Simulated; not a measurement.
# ITmO4Bi2, a composed functional: a self-consistent calculation at fixed positions

Program: an electronic-structure code (development build), plane waves with its own PAW datasets. The cell is a slab in vacuum. It was generated, and needn't be a real material.

## Input

Lengths are in Å, energies in eV and positions fractional. Keys for the starting density, mixing and convergence are left out.

```yaml
crystal:
  lattice:
    - [9.390981, 0.0, 0.0]
    - [-0.065119, -3.916619, 0.0]
    - [0.0, 0.0, 19.3228587]
  atoms:
    - { symbol: I, position: [0.481535, 0.083195, 0.4398935], spin: 0.0 }
    - { symbol: Tm, position: [0.997479, 0.011831, 0.44158353], spin: 2.0 }
    - { symbol: O, position: [0.844019, 0.115063, 0.55926061], spin: 0.0 }
    - { symbol: O, position: [0.84655, 0.465107, 0.45222968], spin: 0.0 }
    - { symbol: O, position: [0.102347, 0.018073, 0.5290461], spin: 0.0 }
    - { symbol: O, position: [0.126561, 0.516596, 0.44571124], spin: 0.0 }
    - { symbol: Bi, position: [0.709699, 0.527561, 0.54253852], spin: 0.0 }
    - { symbol: Bi, position: [0.203303, 0.511033, 0.5601065], spin: 0.0 }
kpoints:
  mp_grid: { grid: [2, 5, 1], shift: [0.5, 0.0, 0.0] }
magnetization:
  spin_polarized: true
scf:
  occupations: { method: fermi_dirac }
hamiltonian:
  pseudopotentials: { kind: paw }
  xc: { exchange: r2scan, correlation: pbe }
efield:
  axis: 3
  dipole_correction: true
basis:
  ecutwfc: 500
```

## Result

- Free energy: -47540.2452 eV per cell, -5942.5306 eV per atom (its zero depends on the PAW datasets)
- Energy extrapolated to zero smearing: -47540.2279 eV per cell
- Valence electrons: 94
- k-points at the start of the run: 5
- Spin: collinear
- Total spin moment of the cell: about 2.0 μB

Electrons near each atom are the smooth valence density's integral over a sphere (radii in Å: I 1.40, Tm 1.40, O 0.95, Bi 1.40). The spheres may overlap, only waves up to 11 Å⁻¹ are summed, and the values aren't ionic charges. The spin moments are the program's own, from other spheres that don't overlap.

| Atom | Electrons | Spin moment, μB |
|---|---|---|
| I 1 | 15.04 | 0.01 |
| Tm 2 | 20.89 | 1.88 |
| O 3 | 5.59 | 0.01 |
| O 4 | 5.63 | 0.03 |
| O 5 | 5.75 | 0.01 |
| O 6 | 5.62 | 0.02 |
| Bi 7 | 12.66 | 0.00 |
| Bi 8 | 12.55 | 0.00 |

Long-wave Fourier components of the smooth valence density, as its integral over the cell times exp(-iG·r), in electrons:

| h k l | d, Å | Re | Im |
|---|---|---|---|
| 0 0 1 | 19.323 | -87.4 | -5.62 |
| 0 0 2 | 9.661 | 69.4 | 10.2 |
| 1 0 0 | 9.390 | 21.7 | 0.84 |
| 1 0 1 | 8.445 | -21.0 | -2.57 |
| 1 0 -1 | 8.445 | -20.0 | 0.38 |
| 1 0 2 | 6.734 | 18.0 | 4.74 |
| 1 0 -2 | 6.734 | 15.9 | -1.28 |
| 0 0 3 | 6.441 | -44.0 | -12.9 |
| 1 0 3 | 5.311 | -13.2 | -6.94 |
| 1 0 -3 | 5.311 | -10.0 | 2.05 |
| 0 0 4 | 4.831 | 16.6 | 13.3 |
| 2 0 0 | 4.695 | 10.6 | -8.10 |
| 2 0 1 | 4.562 | -5.97 | -9.20 |
| 2 0 -1 | 4.562 | -13.3 | 24.8 |

This state isn't known to be the ground state. An open f shell has many self-consistent states, and a run often ends in a higher one.
